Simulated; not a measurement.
# Ce2Pt2Si4, PBE +U: a self-consistent calculation at fixed positions

Program: an electronic-structure code (development build), plane waves with its own PAW datasets. The cell is strained, with displaced atoms. It was generated, and needn't be a real material.

## Input

Lengths are in Å, energies in eV and positions fractional. Keys for the starting density, mixing and convergence are left out.

```yaml
crystal:
  lattice:
    - [4.301072, -0.129851, 0.010298]
    - [2.403666, -8.254902, 0.019923]
    - [-0.010178, 0.00749, -4.220395]
  atoms:
    - { symbol: Ce, position: [0.045206, 0.76431, 0.737925], spin: 1.0 }
    - { symbol: Ce, position: [0.781562, 0.20531, 0.351332], spin: -1.0 }
    - { symbol: Pt, position: [0.35462, 0.386189, 0.757266], spin: 0.0 }
    - { symbol: Pt, position: [0.741189, 0.634702, 0.289047], spin: 0.0 }
    - { symbol: Si, position: [0.754433, 0.497458, 0.749073], spin: 0.0 }
    - { symbol: Si, position: [0.262307, 0.488562, 0.222119], spin: 0.0 }
    - { symbol: Si, position: [0.502434, 0.045927, 0.704056], spin: 0.0 }
    - { symbol: Si, position: [0.428883, 0.921911, 0.250877], spin: 0.0 }
kpoints:
  mp_grid: { grid: [5, 3, 4], shift: [0.5, 0.5, 0.5] }
magnetization:
  spin_polarized: true
scf:
  occupations: { method: fermi_dirac }
hamiltonian:
  pseudopotentials: { kind: paw }
  xc: pbe
  hubbard:
    projectors: all-electron-ortho-atomic
    sites: [{ species: Ce, l: f, u_eff: 6.79 }]
basis:
  ecutwfc: 420
```

## Result

- Free energy: -40741.6709 eV per cell, -5092.7089 eV per atom (its zero depends on the PAW datasets)
- Energy extrapolated to zero smearing: -40741.6197 eV per cell
- Valence electrons: 76
- k-points at the start of the run: 30
- Spin: collinear
- Total spin moment of the cell: about 0.0 μB

Electrons near each atom are the smooth valence density's integral over a sphere (radii in Å: Ce 1.40, Pt 1.40, Si 1.40). The spheres may overlap, only waves up to 11 Å⁻¹ are summed, and the values aren't ionic charges. The spin moments are the program's own, from other spheres that don't overlap.

| Atom | Electrons | Spin moment, μB |
|---|---|---|
| Ce 1 | 9.51 | 0.96 |
| Ce 2 | 9.57 | -0.94 |
| Pt 3 | 17.71 | 0.00 |
| Pt 4 | 17.56 | 0.00 |
| Si 5 | 4.18 | 0.00 |
| Si 6 | 4.40 | 0.00 |
| Si 7 | 3.59 | 0.00 |
| Si 8 | 3.53 | 0.00 |

Long-wave Fourier components of the smooth valence density, as its integral over the cell times exp(-iG·r), in electrons:

| h k l | d, Å | Re | Im |
|---|---|---|---|
| 0 1 0 | 8.179 | -20.4 | 2.28 |
| 0 0 1 | 4.220 | -7.87 | 1.75 |
| 1 1 0 | 4.218 | -4.15 | 10.4 |
| 1 0 0 | 4.093 | -4.99 | 6.88 |
| 0 2 0 | 4.089 | -5.56 | -1.56 |
| 0 1 -1 | 3.756 | -8.22 | 2.75 |
| 0 1 1 | 3.745 | 7.64 | -1.73 |
| 1 2 0 | 3.479 | 16.3 | -13.1 |
| 1 -1 0 | 3.278 | 12.4 | -8.10 |
| 1 1 -1 | 2.991 | 20.5 | -2.61 |
| 1 1 1 | 2.975 | -21.7 | 6.38 |
| 1 0 -1 | 2.943 | -21.5 | -3.32 |
| 0 2 -1 | 2.942 | 24.7 | 2.92 |
| 1 0 1 | 2.933 | 20.1 | -8.14 |

This state isn't known to be the ground state. An open f shell has many self-consistent states, and a run often ends in a higher one.
